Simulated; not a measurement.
# Zr2P2, Hartree-Fock: a self-consistent calculation at fixed positions

Program: an electronic-structure code (development build), plane waves with its own PAW datasets. The cell is a known structure type with other elements put in, then strained and with its atoms displaced. It was generated, and needn't be a real material.

## Input

Lengths are in Å, energies in eV and positions fractional. Keys for the starting density, mixing and convergence are left out.

```yaml
crystal:
  lattice:
    - [1.680493, 3.049427, -0.048488]
    - [-1.775883, 3.1045, -0.022077]
    - [-0.04418, -0.068151, 5.847921]
  atoms:
    - { symbol: Zr, position: [0.014403, 0.007163, 0.992383] }
    - { symbol: Zr, position: [0.94532, 0.016571, 0.511189] }
    - { symbol: P, position: [0.328277, 0.314582, 0.260093] }
    - { symbol: P, position: [0.665078, 0.673822, 0.74414] }
kpoints:
  mp_grid: { grid: [4, 4, 2], shift: [0, 0, 0] }
magnetization:
  spin_polarized: false
scf:
  occupations: { method: fermi_dirac }
hamiltonian:
  pseudopotentials: { kind: paw }
  xc: hf
basis:
  ecutwfc: 420
```

## Result

The hybrid ran on the mesh above. Its free energy and density were then corrected to a 6×6×3 mesh, by adding the change that a PBE run showed between the two meshes.

- Free energy: -9759.9463 eV per cell, -2439.9866 eV per atom (its zero depends on the PAW datasets)
- Valence electrons: 34
- k-points at the start of the run: 20
- Spin: not polarised

Electrons near each atom are the smooth valence density's integral over a sphere (radii in Å: Zr 1.40, P 1.39). The spheres may overlap, only waves up to 11 Å⁻¹ are summed, and the values aren't ionic charges.

| Atom | Electrons |
|---|---|
| Zr 1 | 10.36 |
| Zr 2 | 10.53 |
| P 3 | 5.38 |
| P 4 | 5.54 |

Long-wave Fourier components of the smooth valence density, as its integral over the cell times exp(-iG·r), in electrons:

| h k l | d, Å | Re | Im |
|---|---|---|---|
| 0 0 1 | 5.846 | -0.39 | 1.15 |
| 1 1 0 | 3.075 | 9.62 | 0.43 |
| 0 1 0 | 3.054 | 10.4 | -0.93 |
| 1 0 0 | 2.972 | 9.48 | 1.48 |
| 0 0 2 | 2.923 | 7.45 | -0.15 |
| 1 1 -1 | 2.748 | -2.29 | -2.81 |
| 0 1 1 | 2.709 | -2.61 | 0.91 |
| 0 1 -1 | 2.704 | 2.73 | -0.21 |
| 1 1 1 | 2.696 | 2.52 | -1.16 |
| 1 0 -1 | 2.676 | 2.94 | -2.73 |
| 1 0 1 | 2.623 | -2.11 | -1.49 |
| 1 1 -2 | 2.144 | 7.38 | 0.47 |
| 0 1 2 | 2.114 | 7.25 | -0.57 |
| 1 0 -2 | 2.111 | 6.74 | 1.09 |

This state isn't known to be the ground state.
